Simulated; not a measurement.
# Co3S2Sn2, r2SCAN with spin-orbit coupling: a self-consistent calculation at fixed positions

Program: an electronic-structure code (development build), plane waves with its own PAW datasets. The cell is strained, with displaced atoms. It was generated, and needn't be a real material.

## Input

Lengths are in Å, energies in eV and positions fractional. Keys for the starting density, mixing and convergence are left out.

```yaml
crystal:
  lattice:
    - [2.634968, 4.631907, -0.009262]
    - [-2.6583, 4.645378, 0.063955]
    - [-0.052025, -3.066634, 4.386472]
  atoms:
    - { symbol: Co, position: [0.99339, 0.003735, 0.488257] }
    - { symbol: Co, position: [0.48877, 9.0e-05, 0.4987] }
    - { symbol: Co, position: [0.008836, 0.502091, 0.505933] }
    - { symbol: S, position: [0.289761, 0.274161, 0.839078] }
    - { symbol: S, position: [0.706909, 0.722516, 0.155388] }
    - { symbol: Sn, position: [0.515562, 0.499457, 0.507756] }
    - { symbol: Sn, position: [0.000924, 0.002856, 0.010284] }
kpoints:
  mp_grid: { grid: [4, 4, 4], shift: [0.5, 0.0, 0.0] }
magnetization:
  noncollinear: true
  spin_orbit: true
scf:
  occupations: { method: fermi_dirac }
hamiltonian:
  pseudopotentials: { kind: paw_fr }
  xc: r2scan
basis:
  ecutwfc: 500
```

## Result

- Free energy: -29260.1903 eV per cell, -4180.0272 eV per atom (its zero depends on the PAW datasets)
- Energy extrapolated to zero smearing: -29260.1139 eV per cell
- Valence electrons: 91
- k-points at the start of the run: 32
- Spin: spinor wavefunctions, with every site's spin moment under 0.01 μB

Electrons near each atom are the smooth valence density's integral over a sphere (radii in Å: Co 1.39, S 1.32, Sn 1.40). The spheres may overlap, only waves up to 11 Å⁻¹ are summed, and the values aren't ionic charges.

| Atom | Electrons |
|---|---|
| Co 1 | 17.20 |
| Co 2 | 17.35 |
| Co 3 | 17.30 |
| S 4 | 5.73 |
| S 5 | 5.65 |
| Sn 6 | 12.33 |
| Sn 7 | 12.25 |

Long-wave Fourier components of the smooth valence density, as its integral over the cell times exp(-iG·r), in electrons:

| h k l | d, Å | Re | Im |
|---|---|---|---|
| 0 0 1 | 4.403 | -39.6 | -0.75 |
| 0 1 0 | 4.390 | 13.3 | -0.40 |
| 1 1 -1 | 4.361 | 13.4 | 2.17 |
| 1 0 0 | 4.309 | 12.6 | -0.31 |
| 1 1 0 | 3.817 | -1.12 | -1.05 |
| 1 0 -1 | 3.800 | -1.46 | 1.73 |
| 0 1 -1 | 3.727 | -1.11 | 2.82 |
| 0 1 1 | 2.722 | 6.01 | -2.16 |
| 1 1 -2 | 2.675 | 5.69 | -1.53 |
| 1 2 -1 | 2.675 | 6.87 | 2.15 |
| 2 1 -1 | 2.664 | 6.74 | -3.16 |
| 1 0 1 | 2.658 | 5.43 | -0.84 |
| 1 -1 0 | 2.646 | 6.62 | -0.20 |
| 1 2 0 | 2.311 | 12.4 | -1.32 |

A later search on this cell and these settings reached a lower state, so the state above isn't the ground state.
